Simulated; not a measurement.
# Cu2Sc2O4, r2SCAN +U: a self-consistent calculation at fixed positions

Program: an electronic-structure code (development build), plane waves with its own PAW datasets. The cell matches entry 4000156 of the Crystallography Open Database, at 0.962 times its volume per atom.

## Input

Lengths are in Å, energies in eV and positions fractional. Keys for the starting density, mixing and convergence are left out.

```yaml
crystal:
  lattice:
    - [3.1734547, 0.0, 0.0]
    - [-1.58672735, 2.74829707, 0.0]
    - [0.0, 0.0, 11.23996864]
  atoms:
    - { symbol: Cu, position: [0.3333, 0.6667, 0.25] }
    - { symbol: Cu, position: [0.6666, 0.3333, 0.75] }
    - { symbol: Sc, position: [0.0, 0.0, 0.5] }
    - { symbol: Sc, position: [0.0, 0.0, 0.0] }
    - { symbol: O, position: [0.3333, 0.6667, 0.08928] }
    - { symbol: O, position: [0.6666, 0.3333, 0.58928] }
    - { symbol: O, position: [0.3333, 0.6667, 0.41072] }
    - { symbol: O, position: [0.6667, 0.3334, 0.91072] }
kpoints:
  mp_grid: { grid: [7, 7, 2], shift: [0.0, 0.0, 0.0] }
magnetization:
  spin_polarized: false
scf:
  occupations: { method: fermi_dirac }
hamiltonian:
  pseudopotentials: { kind: paw }
  xc: r2scan
  hubbard: { projectors: atomic, sites: [{ species: Cu, l: d, u_eff: 1.25 }] }
basis:
  ecutwfc: 500
```

## Result

- Free energy: -19828.0228 eV per cell, -2478.5029 eV per atom (its zero depends on the PAW datasets)
- Energy extrapolated to zero smearing: -19828.0228 eV per cell
- Valence electrons: 84
- k-points at the start of the run: 50
- Spin: not polarised

Electrons near each atom are the smooth valence density's integral over a sphere (radii in Å: Cu 1.40, Sc 1.40, O 0.95). The spheres may overlap, only waves up to 11 Å⁻¹ are summed, and the values aren't ionic charges.

| Atom | Electrons |
|---|---|
| Cu 1 | 19.15 |
| Cu 2 | 19.15 |
| Sc 3 | 10.12 |
| Sc 4 | 10.13 |
| O 5 | 5.83 |
| O 6 | 5.83 |
| O 7 | 5.83 |
| O 8 | 5.83 |

Eigenvalues of the Hubbard occupation matrices (for one spin):

- Cu 1 3d: 0.90 1.00 1.00 1.00 1.00
- Cu 2 3d: 0.90 1.00 1.00 1.00 1.00

Long-wave Fourier components of the smooth valence density, as its integral over the cell times exp(-iG·r), in electrons:

| h k l | d, Å | Re | Im |
|---|---|---|---|
| 0 0 2 | 5.620 | -7.10 | 0.00 |
| 0 0 4 | 2.810 | 29.5 | 0.00 |
| 0 1 0 | 2.748 | -10.9 | 0.00 |
| 1 0 0 | 2.748 | -10.9 | -0.01 |
| 1 -1 0 | 2.748 | -10.9 | -0.01 |
| 0 1 1 | 2.670 | 31.5 | 0.00 |
| 0 1 -1 | 2.670 | -31.5 | 0.00 |
| 1 0 1 | 2.670 | -31.5 | -0.01 |
| 1 0 -1 | 2.670 | 31.5 | 0.01 |
| 1 -1 1 | 2.670 | 31.5 | 0.01 |
| 1 -1 -1 | 2.670 | -31.5 | -0.01 |
| 0 1 2 | 2.469 | 20.3 | 0.00 |
| 0 1 -2 | 2.469 | 20.3 | 0.00 |
| 1 0 2 | 2.469 | 20.3 | 0.01 |

This state isn't known to be the ground state.
